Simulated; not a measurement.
# Cs2Au2S2, a composed functional: a self-consistent calculation at fixed positions

Program: an electronic-structure code (development build), plane waves with its own PAW datasets. The cell is a known structure type with other elements put in, at an estimated volume. It was generated, and needn't be a real material.

## Input

Lengths are in Å, energies in eV and positions fractional. Keys for the starting density, mixing and convergence are left out.

```yaml
crystal:
  lattice:
    - [3.573582, 4.301765, 0.0]
    - [3.573582, -4.301765, 0.0]
    - [0.0, 0.0, -6.844918]
  atoms:
    - { symbol: Cs, position: [0.3721, 0.6279, 0.75] }
    - { symbol: Cs, position: [0.6279, 0.3721, 0.25] }
    - { symbol: Au, position: [0.0, 0.0, 0.0] }
    - { symbol: Au, position: [0.0, 0.0, 0.5] }
    - { symbol: S, position: [0.8036, 0.1964, 0.75] }
    - { symbol: S, position: [0.1964, 0.8036, 0.25] }
kpoints:
  mp_grid: { grid: [4, 4, 3], shift: [0.5, 0.5, 0.0] }
magnetization:
  spin_polarized: false
scf:
  occupations: { method: gaussian, width: 0.0215 }
  lower_state_search: "off"
hamiltonian:
  pseudopotentials: { kind: paw }
  xc:
    exchange: { pbe: { weight: 1.0, kappa: 0.629, mu: 0.2505 } }
    correlation: pbe
basis:
  ecutwfc: 420
```

## Result

- Free energy: -39581.5215 eV per cell, -6596.9202 eV per atom (its zero depends on the PAW datasets)
- Energy extrapolated to zero smearing: -39581.5215 eV per cell
- Valence electrons: 68
- k-points at the start of the run: 12
- Spin: not polarised

Electrons near each atom are the smooth valence density's integral over a sphere (radii in Å: Cs 1.40, Au 1.40, S 1.32). The spheres may overlap, only waves up to 11 Å⁻¹ are summed, and the values aren't ionic charges.

| Atom | Electrons |
|---|---|
| Cs 1 | 6.68 |
| Cs 2 | 6.68 |
| Au 3 | 17.83 |
| Au 4 | 17.83 |
| S 5 | 5.32 |
| S 6 | 5.32 |

Long-wave Fourier components of the smooth valence density, as its integral over the cell times exp(-iG·r), in electrons:

| h k l | d, Å | Re | Im |
|---|---|---|---|
| 0 1 0 | 5.498 | 27.2 | 0.00 |
| 1 0 0 | 5.498 | 27.2 | 0.00 |
| 1 -1 0 | 4.302 | 22.8 | 0.00 |
| 0 1 1 | 4.286 | 0.48 | 0.00 |
| 0 1 -1 | 4.286 | -0.48 | 0.00 |
| 1 0 1 | 4.286 | -0.48 | 0.00 |
| 1 0 -1 | 4.286 | 0.48 | 0.00 |
| 1 -1 1 | 3.642 | -12.5 | 0.00 |
| 1 -1 -1 | 3.642 | 12.5 | 0.00 |
| 1 1 0 | 3.574 | 41.3 | 0.00 |
| 0 0 2 | 3.422 | 11.8 | 0.00 |
| 0 1 2 | 2.905 | 25.1 | 0.00 |
| 0 1 -2 | 2.905 | 25.1 | 0.00 |
| 1 0 2 | 2.905 | 25.1 | 0.00 |

This state isn't known to be the ground state.
